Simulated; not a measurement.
# I8Cu4, r2SCAN with spin-orbit coupling: a self-consistent calculation at fixed positions

Program: an electronic-structure code (development build), plane waves with its own PAW datasets. The cell is a known structure type with other elements put in, then strained and with its atoms displaced. It was generated, and needn't be a real material.

## Input

Lengths are in Å, energies in eV and positions fractional. Keys for the starting density, mixing and convergence are left out.

```yaml
crystal:
  lattice:
    - [6.779862, 0.118471, 0.081374]
    - [0.064976, 3.757652, -0.125338]
    - [-1.286947, -0.523596, 14.091033]
  atoms:
    - { symbol: I, position: [0.085738, 0.220672, 0.903717] }
    - { symbol: I, position: [0.950256, 0.685129, 0.112093] }
    - { symbol: I, position: [0.404625, 0.25708, 0.147334] }
    - { symbol: I, position: [0.595516, 0.728914, 0.837176] }
    - { symbol: Cu, position: [0.67754, 0.26883, 0.997537] }
    - { symbol: Cu, position: [0.365946, 0.741754, 0.997503] }
    - { symbol: Cu, position: [0.213201, 0.231465, 0.486347] }
    - { symbol: Cu, position: [0.821581, 0.753994, 0.477196] }
    - { symbol: I, position: [0.57442, 0.190448, 0.607299] }
    - { symbol: I, position: [0.360488, 0.655269, 0.382028] }
    - { symbol: I, position: [0.896929, 0.275634, 0.352546] }
    - { symbol: I, position: [0.142207, 0.771736, 0.644043] }
kpoints:
  mp_grid: { grid: [3, 5, 2], shift: [0.0, 0.5, 0.5] }
magnetization:
  noncollinear: true
  spin_orbit: true
scf:
  occupations: { method: gaussian, width: 0.1318 }
hamiltonian:
  pseudopotentials: { kind: paw_fr }
  xc: r2scan
basis:
  ecutwfc: 500
```

## Result

- Free energy: -86644.8837 eV per cell, -7220.4070 eV per atom (its zero depends on the PAW datasets)
- Energy extrapolated to zero smearing: -86644.8142 eV per cell
- Valence electrons: 212
- k-points at the start of the run: 15
- Spin: spinor wavefunctions, with every site's spin moment under 0.01 μB

Electrons near each atom are the smooth valence density's integral over a sphere (radii in Å: I 1.40, Cu 1.40). The spheres may overlap, only waves up to 11 Å⁻¹ are summed, and the values aren't ionic charges.

| Atom | Electrons |
|---|---|
| I 1 | 15.02 |
| I 2 | 15.02 |
| I 3 | 15.02 |
| I 4 | 15.01 |
| Cu 5 | 18.08 |
| Cu 6 | 18.17 |
| Cu 7 | 18.32 |
| Cu 8 | 18.18 |
| I 9 | 15.00 |
| I 10 | 15.12 |
| I 11 | 15.10 |
| I 12 | 15.01 |

Long-wave Fourier components of the smooth valence density, as its integral over the cell times exp(-iG·r), in electrons:

| h k l | d, Å | Re | Im |
|---|---|---|---|
| 0 0 1 | 14.081 | -0.24 | -5.12 |
| 0 0 2 | 7.040 | 64.1 | 7.49 |
| 1 0 0 | 6.757 | -7.11 | -9.11 |
| 1 0 -1 | 6.285 | -17.8 | 13.9 |
| 1 0 1 | 5.916 | -20.5 | -2.65 |
| 1 0 -2 | 5.075 | 5.11 | -8.10 |
| 1 0 2 | 4.697 | -8.66 | 4.77 |
| 0 0 3 | 4.694 | 4.67 | -9.83 |
| 1 0 -3 | 4.003 | -12.4 | 3.92 |
| 0 1 0 | 3.749 | -7.74 | -1.79 |
| 1 0 3 | 3.722 | -7.72 | -6.87 |
| 0 1 -1 | 3.687 | 3.76 | -14.1 |
| 0 1 1 | 3.562 | -15.7 | 11.7 |
| 0 0 4 | 3.520 | -18.7 | 12.5 |

This state isn't known to be the ground state.
